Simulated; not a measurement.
# Ca2Ni2Ge2H2, BLYP: a self-consistent calculation at fixed positions

Program: an electronic-structure code (development build), plane waves with its own PAW datasets. The cell is strained, with displaced atoms. It was generated, and needn't be a real material.

## Input

Lengths are in Å, energies in eV and positions fractional. Keys for the starting density, mixing and convergence are left out.

```yaml
crystal:
  lattice:
    - [3.99826, -0.045961, -0.018469]
    - [-0.045961, 4.022755, 0.025671]
    - [-0.035833, 0.049806, 7.656811]
  atoms:
    - { symbol: Ca, position: [0.271639, 0.234718, 0.17102] }
    - { symbol: Ca, position: [0.737041, 0.750674, 0.870013] }
    - { symbol: Ni, position: [0.741769, 0.239167, 0.499886] }
    - { symbol: Ni, position: [0.250264, 0.74376, 0.522681] }
    - { symbol: Ge, position: [0.276887, 0.29535, 0.666217] }
    - { symbol: Ge, position: [0.729798, 0.734148, 0.336253] }
    - { symbol: H, position: [0.713443, 0.237657, 0.036531] }
    - { symbol: H, position: [0.221887, 0.785596, 0.004595] }
kpoints:
  mp_grid: { grid: [5, 5, 3], shift: [0.5, 0.0, 0.5] }
magnetization:
  spin_polarized: false
scf:
  occupations: { method: fermi_dirac }
  lower_state_search: "off"
hamiltonian:
  pseudopotentials: { kind: paw }
  xc: blyp
basis:
  ecutwfc: 420
```

## Result

- Free energy: -23987.7427 eV per cell, -2998.4678 eV per atom (its zero depends on the PAW datasets)
- Energy extrapolated to zero smearing: -23987.6926 eV per cell
- Valence electrons: 86
- k-points at the start of the run: 38
- Spin: not polarised

Electrons near each atom are the smooth valence density's integral over a sphere (radii in Å: Ca 1.40, Ni 1.38, Ge 1.40, H 0.66). The spheres may overlap, only waves up to 11 Å⁻¹ are summed, and the values aren't ionic charges.

| Atom | Electrons |
|---|---|
| Ca 1 | 8.54 |
| Ca 2 | 8.46 |
| Ni 3 | 17.77 |
| Ni 4 | 17.89 |
| Ge 5 | 13.34 |
| Ge 6 | 13.14 |
| H 7 | 0.70 |
| H 8 | 0.68 |

Long-wave Fourier components of the smooth valence density, as its integral over the cell times exp(-iG·r), in electrons:

| h k l | d, Å | Re | Im |
|---|---|---|---|
| 0 0 1 | 7.656 | -35.2 | 0.92 |
| 0 1 0 | 4.022 | -2.85 | 0.42 |
| 1 0 0 | 3.997 | -5.69 | 0.07 |
| 0 0 2 | 3.828 | 16.5 | -3.43 |
| 0 1 1 | 3.579 | 7.52 | -1.16 |
| 1 0 -1 | 3.557 | -8.57 | 0.97 |
| 0 1 -1 | 3.542 | -3.07 | 3.45 |
| 1 0 1 | 3.530 | 11.7 | 1.04 |
| 1 -1 0 | 2.868 | 1.29 | 0.91 |
| 1 1 0 | 2.803 | -0.24 | 4.09 |
| 0 1 2 | 2.791 | -20.0 | 3.35 |
| 1 0 -2 | 2.777 | 30.1 | 2.62 |
| 0 1 -2 | 2.755 | 24.0 | 1.00 |
| 1 0 2 | 2.752 | -27.8 | 3.70 |

This state isn't known to be the ground state.
